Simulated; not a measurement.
# Sb2Na2Ti2O, r2SCAN: a self-consistent calculation at fixed positions

Program: an electronic-structure code (development build), plane waves with its own PAW datasets. The cell is strained, with displaced atoms. It was generated, and needn't be a real material.

## Input

Lengths are in Å, energies in eV and positions fractional. Keys for the starting density, mixing and convergence are left out.

```yaml
crystal:
  lattice:
    - [0.000234, 4.180128, -0.000341]
    - [4.179993, 0.000234, 0.000571]
    - [2.088976, 2.090861, -8.330739]
  atoms:
    - { symbol: Sb, position: [0.111089, 0.156881, 0.747602], spin: 0.0 }
    - { symbol: Sb, position: [0.839108, 0.880617, 0.24285], spin: 0.0 }
    - { symbol: Na, position: [0.327145, 0.306587, 0.372246], spin: 0.0 }
    - { symbol: Na, position: [0.695334, 0.699468, 0.623333], spin: 0.0 }
    - { symbol: Ti, position: [0.473372, 0.014694, 0.997407], spin: 1.0 }
    - { symbol: Ti, position: [0.959318, 0.517847, 0.02228], spin: 1.0 }
    - { symbol: O, position: [0.495863, 0.532314, 0.988877], spin: 0.0 }
kpoints:
  mp_grid: { grid: [5, 5, 2], shift: [0.5, 0.5, 0.5] }
magnetization:
  spin_polarized: true
scf:
  occupations: { method: methfessel_paxton, width: 0.1444 }
hamiltonian:
  pseudopotentials: { kind: paw }
  xc: r2scan
basis:
  ecutwfc: 500
```

## Result

- Free energy: -21558.5902 eV per cell, -3079.7986 eV per atom (its zero depends on the PAW datasets)
- Energy extrapolated to zero smearing: -21558.5916 eV per cell
- Valence electrons: 78
- k-points at the start of the run: 25
- Spin: collinear
- Total spin moment of the cell: about 1.7 μB

Electrons near each atom are the smooth valence density's integral over a sphere (radii in Å: Sb 1.40, Na 1.40, Ti 1.40, O 0.95). The spheres may overlap, only waves up to 11 Å⁻¹ are summed, and the values aren't ionic charges. The spin moments are the program's own, from other spheres that don't overlap.

| Atom | Electrons | Spin moment, μB |
|---|---|---|
| Sb 1 | 13.23 | -0.05 |
| Sb 2 | 13.34 | -0.03 |
| Na 3 | 8.29 | 0.00 |
| Na 4 | 8.29 | 0.00 |
| Ti 5 | 10.93 | 0.54 |
| Ti 6 | 10.96 | 0.57 |
| O 7 | 5.73 | -0.01 |

Long-wave Fourier components of the smooth valence density, as its integral over the cell times exp(-iG·r), in electrons:

| h k l | d, Å | Re | Im |
|---|---|---|---|
| 0 0 1 | 8.331 | 16.3 | -1.08 |
| 0 0 2 | 4.165 | 0.09 | -2.82 |
| 1 0 1 | 4.055 | 6.25 | 2.35 |
| 0 1 0 | 4.055 | 4.36 | -0.35 |
| 1 0 0 | 4.054 | 3.16 | 3.36 |
| 0 1 1 | 4.054 | 5.78 | 0.76 |
| 0 1 -1 | 3.340 | -6.56 | 2.00 |
| 1 0 2 | 3.340 | -3.79 | -5.77 |
| 1 0 -1 | 3.340 | -6.70 | -0.82 |
| 0 1 2 | 3.339 | -3.09 | 3.66 |
| 1 1 1 | 2.956 | 20.6 | -0.96 |
| 1 -1 0 | 2.956 | 20.8 | 0.67 |
| 1 1 0 | 2.786 | -21.3 | -1.49 |
| 1 -1 1 | 2.786 | -18.9 | -1.80 |

This state isn't known to be the ground state.
